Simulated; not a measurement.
# CdO3, revPBE: a self-consistent calculation at fixed positions

Program: an electronic-structure code (development build), plane waves with its own PAW datasets. The cell is a crystal's, with a point defect. It was generated, and needn't be a real material.

## Input

Lengths are in Å, energies in eV and positions fractional. Keys for the starting density, mixing and convergence are left out.

```yaml
crystal:
  lattice:
    - [3.726507, -0.028443, -0.002531]
    - [-0.028443, 3.761466, -0.021552]
    - [-0.002531, -0.021552, 3.749648]
  atoms:
    - { symbol: Cd, position: [0.013398, 0.989315, 0.985385] }
    - { symbol: O, position: [0.053139, 0.961211, 0.460745] }
    - { symbol: O, position: [0.476258, 0.959734, 0.030343] }
    - { symbol: O, position: [0.007778, 0.490939, 0.960303] }
kpoints:
  mp_grid: { grid: [5, 5, 5], shift: [0.5, 0.5, 0.5] }
magnetization:
  spin_polarized: false
scf:
  occupations: { method: cold, width: 0.0153 }
  lower_state_search: "off"
hamiltonian:
  pseudopotentials: { kind: paw }
  xc: revpbe
basis:
  ecutwfc: 420
```

## Result

- Free energy: -9952.3798 eV per cell, -2488.0949 eV per atom (its zero depends on the PAW datasets)
- Energy extrapolated to zero smearing: -9952.3797 eV per cell
- Valence electrons: 38
- k-points at the start of the run: 63
- Spin: not polarised

Electrons near each atom are the smooth valence density's integral over a sphere (radii in Å: Cd 1.40, O 0.95). The spheres may overlap, only waves up to 11 Å⁻¹ are summed, and the values aren't ionic charges.

| Atom | Electrons |
|---|---|
| Cd 1 | 20.69 |
| O 2 | 5.61 |
| O 3 | 5.65 |
| O 4 | 5.59 |

Long-wave Fourier components of the smooth valence density, as its integral over the cell times exp(-iG·r), in electrons:

| h k l | d, Å | Re | Im |
|---|---|---|---|
| 0 1 0 | 3.761 | 19.5 | 3.16 |
| 0 0 1 | 3.749 | 19.7 | 0.45 |
| 1 0 0 | 3.726 | 19.5 | -3.84 |
| 0 1 -1 | 2.671 | 7.81 | 2.20 |
| 1 -1 0 | 2.667 | 7.38 | -3.17 |
| 1 0 -1 | 2.645 | 8.58 | -2.43 |
| 1 0 1 | 2.641 | 8.00 | 1.43 |
| 0 1 1 | 2.640 | 8.57 | -0.94 |
| 1 1 0 | 2.627 | 8.34 | -2.16 |
| 1 -1 1 | 2.181 | 0.61 | 0.97 |
| 1 -1 -1 | 2.166 | 1.23 | 0.83 |
| 1 1 -1 | 2.161 | 1.04 | -1.07 |
| 1 1 1 | 2.142 | 0.47 | -1.27 |
| 0 2 0 | 1.881 | 15.9 | 4.00 |

This state isn't known to be the ground state.
